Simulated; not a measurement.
# Al4Si4Na4Be4Li4Sb4, a composed functional: a self-consistent calculation at fixed positions

Program: an electronic-structure code (development build), plane waves with its own PAW datasets. The cell is a stack of two films. It was generated, and needn't be a real material.

## Input

Lengths are in Å, energies in eV and positions fractional. Keys for the starting density, mixing and convergence are left out.

```yaml
crystal:
  lattice:
    - [4.259394, 0.003541, -0.084404]
    - [-0.006031, -6.995925, 0.089081]
    - [-0.334505, -0.20728, 16.235794]
  atoms:
    - { symbol: Al, position: [0.910729, 0.278134, 0.062533] }
    - { symbol: Al, position: [0.887407, 0.26209, 0.333597] }
    - { symbol: Al, position: [0.389243, 0.279922, 0.19615] }
    - { symbol: Al, position: [0.406363, 0.26502, 0.464868] }
    - { symbol: Si, position: [0.921871, 0.487802, 0.19964] }
    - { symbol: Si, position: [0.894351, 0.484285, 0.456316] }
    - { symbol: Si, position: [0.410563, 0.053519, 0.066511] }
    - { symbol: Si, position: [0.423994, 0.054932, 0.322825] }
    - { symbol: Na, position: [0.895304, 0.908753, 0.194859] }
    - { symbol: Na, position: [0.946395, 0.898496, 0.458152] }
    - { symbol: Na, position: [0.399468, 0.63977, 0.064817] }
    - { symbol: Na, position: [0.400863, 0.643437, 0.325815] }
    - { symbol: Be, position: [0.613379, 0.369685, 0.58264] }
    - { symbol: Be, position: [0.073146, 0.370573, 0.798987] }
    - { symbol: Be, position: [0.576772, 0.856247, 0.732564] }
    - { symbol: Be, position: [0.089714, 0.876675, 0.934752] }
    - { symbol: Li, position: [0.086384, 0.524549, 0.662723] }
    - { symbol: Li, position: [0.577899, 0.528614, 0.866004] }
    - { symbol: Li, position: [0.07735, 0.018762, 0.656255] }
    - { symbol: Li, position: [0.5859, 0.028266, 0.866735] }
    - { symbol: Sb, position: [0.595304, 0.748652, 0.594069] }
    - { symbol: Sb, position: [0.067137, 0.739553, 0.79876] }
    - { symbol: Sb, position: [0.573677, 0.248122, 0.732471] }
    - { symbol: Sb, position: [0.060207, 0.261081, 0.94304] }
kpoints:
  mp_grid: { grid: [4, 3, 2], shift: [0.0, 0.5, 0.5] }
magnetization:
  spin_polarized: false
scf:
  occupations: { method: gaussian, width: 0.0132 }
  lower_state_search: "off"
hamiltonian:
  pseudopotentials: { kind: paw }
  xc: { exchange: pbe, correlation: lda }
basis:
  ecutwfc: 420
```

## Result

- Free energy: -38174.4541 eV per cell, -1590.6023 eV per atom (its zero depends on the PAW datasets)
- Energy extrapolated to zero smearing: -38174.4537 eV per cell
- Valence electrons: 144
- k-points at the start of the run: 12
- Spin: not polarised

Electrons near each atom are the smooth valence density's integral over a sphere (radii in Å: Al 1.40, Si 1.40, Na 1.40, Be 1.31, Li 1.40, Sb 1.40). The spheres may overlap, only waves up to 11 Å⁻¹ are summed, and the values aren't ionic charges.

| Atom | Electrons |
|---|---|
| Al 1 | 2.62 |
| Al 2 | 2.13 |
| Al 3 | 2.12 |
| Al 4 | 2.07 |
| Si 5 | 3.33 |
| Si 6 | 3.24 |
| Si 7 | 3.21 |
| Si 8 | 3.35 |
| Na 9 | 8.28 |
| Na 10 | 8.30 |
| Na 11 | 8.27 |
| Na 12 | 8.28 |
| Be 13 | 1.74 |
| Be 14 | 1.87 |
| Be 15 | 1.89 |
| Be 16 | 1.56 |
| Li 17 | 2.73 |
| Li 18 | 2.63 |
| Li 19 | 2.54 |
| Li 20 | 2.73 |
| Sb 21 | 13.25 |
| Sb 22 | 13.36 |
| Sb 23 | 13.31 |
| Sb 24 | 13.56 |

Long-wave Fourier components of the smooth valence density, as its integral over the cell times exp(-iG·r), in electrons:

| h k l | d, Å | Re | Im |
|---|---|---|---|
| 0 0 1 | 16.222 | 2.74 | 18.0 |
| 0 0 2 | 8.111 | -10.1 | 1.44 |
| 0 1 0 | 6.994 | -0.15 | 11.0 |
| 0 1 1 | 6.483 | 1.72 | -18.7 |
| 0 1 -1 | 6.364 | -7.48 | -14.3 |
| 0 0 3 | 5.407 | 0.31 | -4.40 |
| 0 1 2 | 5.365 | 8.96 | -3.15 |
| 0 1 -2 | 5.231 | -9.08 | -1.10 |
| 0 1 3 | 4.332 | -9.14 | -12.5 |
| 1 0 0 | 4.257 | 2.14 | 1.31 |
| 0 1 -3 | 4.226 | -7.41 | -14.9 |
| 1 0 -1 | 4.159 | 14.3 | -12.5 |
| 1 0 1 | 4.077 | 7.51 | -14.4 |
| 0 0 4 | 4.056 | 4.50 | -1.71 |

This state isn't known to be the ground state.
